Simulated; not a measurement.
# O6Ba2SbBi, PBE0: a self-consistent calculation at fixed positions

Program: an electronic-structure code (development build), plane waves with its own PAW datasets. The cell is strained, with displaced atoms. It was generated, and needn't be a real material.

## Input

Lengths are in Å, energies in eV and positions fractional. Keys for the starting density, mixing and convergence are left out.

```yaml
crystal:
  lattice:
    - [6.016646, 0.213611, -0.017162]
    - [3.177446, 5.168848, -0.035385]
    - [3.039631, 1.762379, 5.251029]
  atoms:
    - { symbol: O, position: [0.221045, 0.283477, 0.757979] }
    - { symbol: O, position: [0.740759, 0.210714, 0.295125] }
    - { symbol: O, position: [0.298767, 0.730407, 0.22642] }
    - { symbol: O, position: [0.784935, 0.696361, 0.268739] }
    - { symbol: O, position: [0.282613, 0.746322, 0.724094] }
    - { symbol: O, position: [0.715679, 0.265901, 0.769628] }
    - { symbol: Ba, position: [0.243814, 0.257823, 0.257235] }
    - { symbol: Ba, position: [0.725018, 0.749766, 0.75336] }
    - { symbol: Sb, position: [0.500857, 0.479547, 0.497418] }
    - { symbol: Bi, position: [0.980708, 0.996143, 0.017345] }
kpoints:
  mp_grid: { grid: [2, 2, 2], shift: [0, 0, 0] }
magnetization:
  spin_polarized: false
scf:
  occupations: { method: methfessel_paxton, width: 0.0216 }
hamiltonian:
  pseudopotentials: { kind: paw }
  xc: pbe0
basis:
  ecutwfc: 420
```

## Result

The hybrid ran on the mesh above. Its free energy and density were then corrected to a 4×4×4 mesh, by adding the change that a PBE run showed between the two meshes.

- Free energy: -34199.1041 eV per cell, -3419.9104 eV per atom (its zero depends on the PAW datasets)
- Valence electrons: 86
- k-points at the start of the run: 8
- Spin: not polarised

Electrons near each atom are the smooth valence density's integral over a sphere (radii in Å: O 0.95, Ba 1.40, Sb 1.40, Bi 1.40). The spheres may overlap, only waves up to 11 Å⁻¹ are summed, and the values aren't ionic charges.

| Atom | Electrons |
|---|---|
| O 1 | 5.66 |
| O 2 | 5.76 |
| O 3 | 5.71 |
| O 4 | 5.68 |
| O 5 | 5.66 |
| O 6 | 5.69 |
| Ba 7 | 7.34 |
| Ba 8 | 7.34 |
| Sb 9 | 13.32 |
| Bi 10 | 12.85 |

Long-wave Fourier components of the smooth valence density, as the integral over the cell of the density times exp(-iG·r), in electrons:

| h k l | d, Å | Re | Im |
|---|---|---|---|
| 0 0 1 | 5.268 | -1.93 | -1.14 |
| 1 1 1 | 5.029 | 0.62 | -1.06 |
| 0 1 0 | 4.828 | -3.63 | -1.17 |
| 1 0 0 | 4.780 | -3.31 | 1.46 |
| 1 1 0 | 4.442 | 20.4 | 1.83 |
| 0 1 1 | 4.236 | 20.1 | 0.56 |
| 1 0 1 | 4.233 | 20.4 | -2.61 |
| 1 1 2 | 3.155 | 15.3 | 0.34 |
| 0 1 -1 | 3.129 | 14.8 | 2.55 |
| 1 0 -1 | 3.104 | 14.6 | 1.60 |
| 1 2 1 | 3.028 | 14.6 | 1.38 |
| 2 1 1 | 3.003 | 14.3 | 3.81 |
| 1 -1 0 | 2.855 | 12.9 | 2.00 |
| 1 1 -1 | 2.733 | -2.06 | 0.44 |

This state isn't known to be the ground state.
